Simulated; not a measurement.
# Se4Fe2Pb, r2SCAN: a self-consistent calculation at fixed positions

Program: an electronic-structure code (development build), plane waves with its own PAW datasets. The cell is a known structure type with other elements put in, at an estimated volume. It was generated, and needn't be a real material.

## Input

Lengths are in Å, energies in eV and positions fractional. Keys for the starting density, mixing and convergence are left out.

```yaml
crystal:
  lattice:
    - [0.0, 5.847305, 0.0]
    - [5.847305, 0.0, 0.0]
    - [2.923653, 2.923653, -5.433201]
  atoms:
    - { symbol: Se, position: [0.405, 0.405, 0.73] }
    - { symbol: Se, position: [0.595, 0.135, 0.27] }
    - { symbol: Se, position: [0.865, 0.865, 0.73] }
    - { symbol: Se, position: [0.135, 0.595, 0.27] }
    - { symbol: Fe, position: [0.75, 0.25, 0.5] }
    - { symbol: Fe, position: [0.5, 0.5, 0.0] }
    - { symbol: Pb, position: [0.0, 0.0, 0.0] }
kpoints:
  mp_grid: { grid: [4, 4, 4], shift: [0.0, 0.0, 0.0] }
magnetization:
  spin_polarized: false
scf:
  occupations: { method: gaussian, width: 0.0206 }
  lower_state_search: "off"
hamiltonian:
  pseudopotentials: { kind: paw }
  xc: r2scan
basis:
  ecutwfc: 500
```

## Result

- Free energy: -42803.8371 eV per cell, -6114.8339 eV per atom (its zero depends on the PAW datasets)
- Energy extrapolated to zero smearing: -42803.8357 eV per cell
- Valence electrons: 110
- k-points at the start of the run: 14
- Spin: not polarised

Electrons near each atom are the smooth valence density's integral over a sphere (radii in Å: Se 1.40, Fe 1.40, Pb 1.40). The spheres may overlap, only waves up to 11 Å⁻¹ are summed, and the values aren't ionic charges.

| Atom | Electrons |
|---|---|
| Se 1 | 15.05 |
| Se 2 | 15.05 |
| Se 3 | 15.05 |
| Se 4 | 15.05 |
| Fe 5 | 15.52 |
| Fe 6 | 15.57 |
| Pb 7 | 12.10 |

Long-wave Fourier components of the smooth valence density, as its integral over the cell times exp(-iG·r), in electrons:

| h k l | d, Å | Re | Im |
|---|---|---|---|
| 0 0 1 | 5.433 | 4.09 | 0.00 |
| 0 1 0 | 5.149 | -7.76 | -14.0 |
| 0 1 1 | 5.149 | -7.76 | 14.0 |
| 1 0 0 | 5.149 | -7.76 | 14.0 |
| 1 0 1 | 5.149 | -7.76 | -14.0 |
| 1 1 1 | 4.135 | 10.4 | 0.00 |
| 1 -1 0 | 4.135 | 10.4 | 0.00 |
| 1 1 2 | 3.290 | 32.0 | -45.0 |
| 1 -1 1 | 3.290 | 32.0 | 45.0 |
| 1 -1 -1 | 3.290 | 32.0 | -45.0 |
| 1 1 0 | 3.290 | 32.0 | 45.0 |
| 0 1 2 | 3.079 | 0.68 | -11.5 |
| 0 1 -1 | 3.079 | 0.68 | 11.5 |
| 1 0 2 | 3.079 | 0.68 | 11.5 |

This state isn't known to be the ground state.
